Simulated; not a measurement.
# CrCe, PBE: a self-consistent calculation at fixed positions

Program: an electronic-structure code (development build), plane waves with its own PAW datasets. The cell is a known structure type with other elements put in, at an estimated volume. It was generated, and needn't be a real material.

## Input

Lengths are in Å, energies in eV and positions fractional. Keys for the starting density, mixing and convergence are left out.

```yaml
crystal:
  lattice:
    - [3.624506, 0.0, 0.0]
    - [0.0, 3.624506, 0.0]
    - [0.0, 0.0, 3.624506]
  atoms:
    - { symbol: Cr, position: [0.5, 0.5, 0.5], spin: 1.78, spin_axis: [0.25997, -0.8251, 0.50163] }
    - { symbol: Ce, position: [0.0, 0.0, 0.0], spin: 0.59, spin_axis: [-0.95714, 0.28842, -0.0263] }
kpoints:
  mp_grid: { grid: [5, 5, 5], shift: [0.5, 0.5, 0.5] }
magnetization:
  noncollinear: true
  spin_orbit: false
scf:
  occupations: { method: fermi_dirac, width: 0.0419 }
hamiltonian:
  pseudopotentials: { kind: paw }
  xc: pbe
basis:
  ecutwfc: 420
```

## Result

The moments were held by a constraint that the input above leaves out: spin_locking {"lock_directions": true}.

- Free energy: -9952.2898 eV per cell, -4976.1449 eV per atom (its zero depends on the PAW datasets)
- Energy extrapolated to zero smearing: -9952.2778 eV per cell
- Valence electrons: 26
- k-points at the start of the run: 10
- Spin: spinor wavefunctions
- Total spin moment of the cell: about (0.5, -2.6, 1.6) μB

Electrons near each atom are the smooth valence density's integral over a sphere (radii in Å: Cr 1.40, Ce 1.40). The spheres may overlap, only waves up to 11 Å⁻¹ are summed, and the values aren't ionic charges. The spin moments are the program's own, under a smooth weight round each atom that overlaps its neighbours', so an atom can show some of a neighbour's spin and they needn't add up to the total.

| Atom | Electrons | Spin moment (x, y, z), μB |
|---|---|---|
| Cr 1 | 13.05 | 0.74, -2.34, 1.43 |
| Ce 2 | 9.42 | -0.31, 0.07, 0.01 |

Long-wave Fourier components of the smooth valence density, as its integral over the cell times exp(-iG·r), in electrons:

| h k l | d, Å | Re | Im |
|---|---|---|---|
| 0 0 1 | 3.624 | -4.48 | 0.00 |
| 0 1 0 | 3.624 | -4.48 | 0.00 |
| 1 0 0 | 3.624 | -4.48 | 0.00 |
| 0 1 1 | 2.563 | 11.6 | 0.00 |
| 0 1 -1 | 2.563 | 11.6 | 0.00 |
| 1 0 1 | 2.563 | 11.6 | 0.00 |
| 1 0 -1 | 2.563 | 11.6 | 0.00 |
| 1 1 0 | 2.563 | 11.6 | 0.00 |
| 1 -1 0 | 2.563 | 11.6 | 0.00 |
| 1 1 1 | 2.093 | -5.03 | 0.00 |
| 1 1 -1 | 2.093 | -5.03 | 0.00 |
| 1 -1 1 | 2.093 | -5.03 | 0.00 |
| 1 -1 -1 | 2.093 | -5.03 | 0.00 |
| 0 0 2 | 1.812 | 6.83 | 0.00 |

An open f shell has many self-consistent states, and a run often ends in a higher one.
